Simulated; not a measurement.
# Au2Ca2Sb, r2SCAN with spin-orbit coupling: a self-consistent calculation at fixed positions

Program: an electronic-structure code (development build), plane waves with its own PAW datasets. The cell is a crystal's, with a point defect. It was generated, and needn't be a real material.

## Input

Lengths are in Å, energies in eV and positions fractional. Keys for the starting density, mixing and convergence are left out.

```yaml
crystal:
  lattice:
    - [2.212574, 3.848992, -0.059664]
    - [-2.26756, 3.880739, -0.029289]
    - [-0.051365, -0.086848, 7.699914]
  atoms:
    - { symbol: Au, position: [0.319799, 0.34141, 0.249179] }
    - { symbol: Au, position: [0.65748, 0.671687, 0.749976] }
    - { symbol: Ca, position: [0.006201, 0.999495, 0.997077] }
    - { symbol: Ca, position: [0.998717, 0.990499, 0.502509] }
    - { symbol: Sb, position: [0.653772, 0.67564, 0.255074] }
kpoints:
  mp_grid: { grid: [5, 5, 3], shift: [0.0, 0.5, 0.5] }
magnetization:
  noncollinear: true
  spin_orbit: true
scf:
  occupations: { method: gaussian, width: 0.2717 }
hamiltonian:
  pseudopotentials: { kind: paw_fr }
  xc: r2scan
basis:
  ecutwfc: 500
```

## Result

- Free energy: -36411.1645 eV per cell, -7282.2329 eV per atom (its zero depends on the PAW datasets)
- Energy extrapolated to zero smearing: -36411.1422 eV per cell
- Valence electrons: 73
- k-points at the start of the run: 38
- Spin: spinor wavefunctions, with every site's spin moment under 0.01 μB

Electrons near each atom are the smooth valence density's integral over a sphere (radii in Å: Au 1.40, Ca 1.40, Sb 1.40). The spheres may overlap, only waves up to 11 Å⁻¹ are summed, and the values aren't ionic charges.

| Atom | Electrons |
|---|---|
| Au 1 | 18.13 |
| Au 2 | 17.80 |
| Ca 3 | 8.38 |
| Ca 4 | 8.39 |
| Sb 5 | 13.44 |

Long-wave Fourier components of the smooth valence density, as its integral over the cell times exp(-iG·r), in electrons:

| h k l | d, Å | Re | Im |
|---|---|---|---|
| 0 0 1 | 7.698 | -0.35 | -13.2 |
| 0 1 0 | 3.900 | -5.87 | 10.6 |
| 1 1 0 | 3.864 | -6.03 | -9.61 |
| 1 0 0 | 3.851 | -6.51 | 7.58 |
| 0 0 2 | 3.849 | -25.4 | 0.57 |
| 1 1 -1 | 3.485 | -13.9 | -5.94 |
| 0 1 1 | 3.479 | -13.7 | 4.88 |
| 0 1 -1 | 3.478 | 13.9 | -6.28 |
| 1 0 -1 | 3.477 | 14.9 | -4.80 |
| 1 1 1 | 3.422 | 14.0 | 5.24 |
| 1 0 1 | 3.413 | -14.4 | 3.50 |
| 1 1 -2 | 2.759 | 24.6 | 7.87 |
| 1 0 -2 | 2.755 | 26.1 | -5.93 |
| 0 1 2 | 2.740 | 24.3 | -7.56 |

This state isn't known to be the ground state.
